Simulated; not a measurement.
# Mg2Ce, r2SCAN: a self-consistent calculation at fixed positions

Program: an electronic-structure code (development build), plane waves with its own PAW datasets. The cell is a crystal's, with a point defect. It was generated, and needn't be a real material.

## Input

Lengths are in Å, energies in eV and positions fractional. Keys for the starting density, mixing and convergence are left out.

```yaml
crystal:
  lattice:
    - [-0.015269, 3.71305, 3.697692]
    - [3.705805, -0.005073, 3.687495]
    - [3.681018, 3.678067, 0.019714]
  atoms:
    - { symbol: Mg, position: [0.247366, 0.268633, 0.234663] }
    - { symbol: Mg, position: [0.750189, 0.743633, 0.745482] }
    - { symbol: Ce, position: [0.999453, 0.993223, 0.999165] }
kpoints:
  mp_grid: { grid: [4, 4, 4], shift: [0.0, 0.5, 0.0] }
magnetization:
  spin_polarized: false
scf:
  occupations: { method: fermi_dirac }
  lower_state_search: standard
hamiltonian:
  pseudopotentials: { kind: paw }
  xc: r2scan
basis:
  ecutwfc: 500
```

## Result

- Free energy: -10440.3603 eV per cell, -3480.1201 eV per atom (its zero depends on the PAW datasets)
- Energy extrapolated to zero smearing: -10440.2090 eV per cell
- Valence electrons: 32
- k-points at the start of the run: 32
- Spin: not polarised

Electrons near each atom are the smooth valence density's integral over a sphere (radii in Å: Mg 1.40, Ce 1.40). The spheres may overlap, only waves up to 11 Å⁻¹ are summed, and the values aren't ionic charges.

| Atom | Electrons |
|---|---|
| Mg 1 | 8.88 |
| Mg 2 | 8.88 |
| Ce 3 | 9.34 |

Long-wave Fourier components of the smooth valence density, as its integral over the cell times exp(-iG·r), in electrons:

| h k l | d, Å | Re | Im |
|---|---|---|---|
| 1 0 0 | 4.289 | 7.19 | 0.02 |
| 0 1 0 | 4.273 | 5.71 | 0.35 |
| 1 1 1 | 4.265 | 7.57 | 0.38 |
| 0 0 1 | 4.235 | 7.49 | 0.07 |
| 0 1 1 | 3.701 | -9.28 | -0.07 |
| 1 0 1 | 3.698 | -9.24 | -1.03 |
| 1 1 0 | 3.683 | -9.25 | 0.76 |
| 1 -1 0 | 2.630 | 16.8 | 0.47 |
| 2 1 1 | 2.620 | 16.8 | 0.71 |
| 1 2 1 | 2.614 | 16.6 | 0.24 |
| 1 0 -1 | 2.607 | 16.7 | -0.73 |
| 1 1 2 | 2.602 | 16.6 | 1.44 |
| 0 1 -1 | 2.599 | 16.5 | -1.19 |
| 2 0 1 | 2.240 | 1.71 | -0.03 |

This state isn't known to be the ground state.
